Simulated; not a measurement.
# SnCsAu, r2SCAN: a self-consistent calculation at fixed positions

Program: an electronic-structure code (development build), plane waves with its own PAW datasets. The cell is a known structure type with other elements put in, at an estimated volume, with no exact symmetry. It was generated, and needn't be a real material.

## Input

Lengths are in Å, energies in eV and positions fractional. Keys for the starting density, mixing and convergence are left out.

```yaml
crystal:
  lattice:
    - [-0.06246825, 3.69294348, 3.69296042]
    - [3.52459136, 0.05314825, 3.57734392]
    - [3.57037709, 3.62311171, 0.00736351]
  atoms:
    - { symbol: Sn, position: [0.986415, 0.012739, 0.008831] }
    - { symbol: Cs, position: [0.49054, 0.495813, 0.52288] }
    - { symbol: Au, position: [0.254848, 0.258705, 0.260144] }
kpoints:
  mp_grid: { grid: [4, 5, 4], shift: [0.5, 0.0, 0.0] }
magnetization:
  spin_polarized: false
scf:
  occupations: { method: fermi_dirac }
  lower_state_search: "off"
hamiltonian:
  pseudopotentials: { kind: paw }
  xc: r2scan
basis:
  ecutwfc: 500
```

## Result

- Free energy: -24886.9811 eV per cell, -8295.6604 eV per atom (its zero depends on the PAW datasets)
- Energy extrapolated to zero smearing: -24886.9233 eV per cell
- Valence electrons: 42
- k-points at the start of the run: 40
- Spin: not polarised

Electrons near each atom are the smooth valence density's integral over a sphere (radii in Å: Sn 1.40, Cs 1.40, Au 1.40). The spheres may overlap, only waves up to 11 Å⁻¹ are summed, and the values aren't ionic charges.

| Atom | Electrons |
|---|---|
| Sn 1 | 12.10 |
| Cs 2 | 6.79 |
| Au 3 | 17.85 |

Long-wave Fourier components of the smooth valence density, as its integral over the cell times exp(-iG·r), in electrons:

| h k l | d, Å | Re | Im |
|---|---|---|---|
| 1 0 0 | 4.267 | 4.83 | -14.3 |
| 1 1 1 | 4.170 | 7.50 | 14.3 |
| 0 0 1 | 4.160 | 4.42 | -14.5 |
| 0 1 0 | 4.090 | 4.48 | -15.5 |
| 1 0 1 | 3.630 | -0.03 | 1.21 |
| 1 1 0 | 3.629 | -0.04 | 1.54 |
| 0 1 1 | 3.578 | -0.12 | -0.14 |
| 2 1 1 | 2.611 | 19.2 | -1.57 |
| 1 0 -1 | 2.587 | 19.1 | 1.74 |
| 1 -1 0 | 2.553 | 18.8 | 1.46 |
| 1 1 2 | 2.543 | 18.5 | -3.22 |
| 0 1 -1 | 2.524 | 18.6 | 0.24 |
| 1 2 1 | 2.510 | 18.2 | -2.93 |
| 2 1 0 | 2.225 | 5.73 | 8.61 |

This state isn't known to be the ground state.
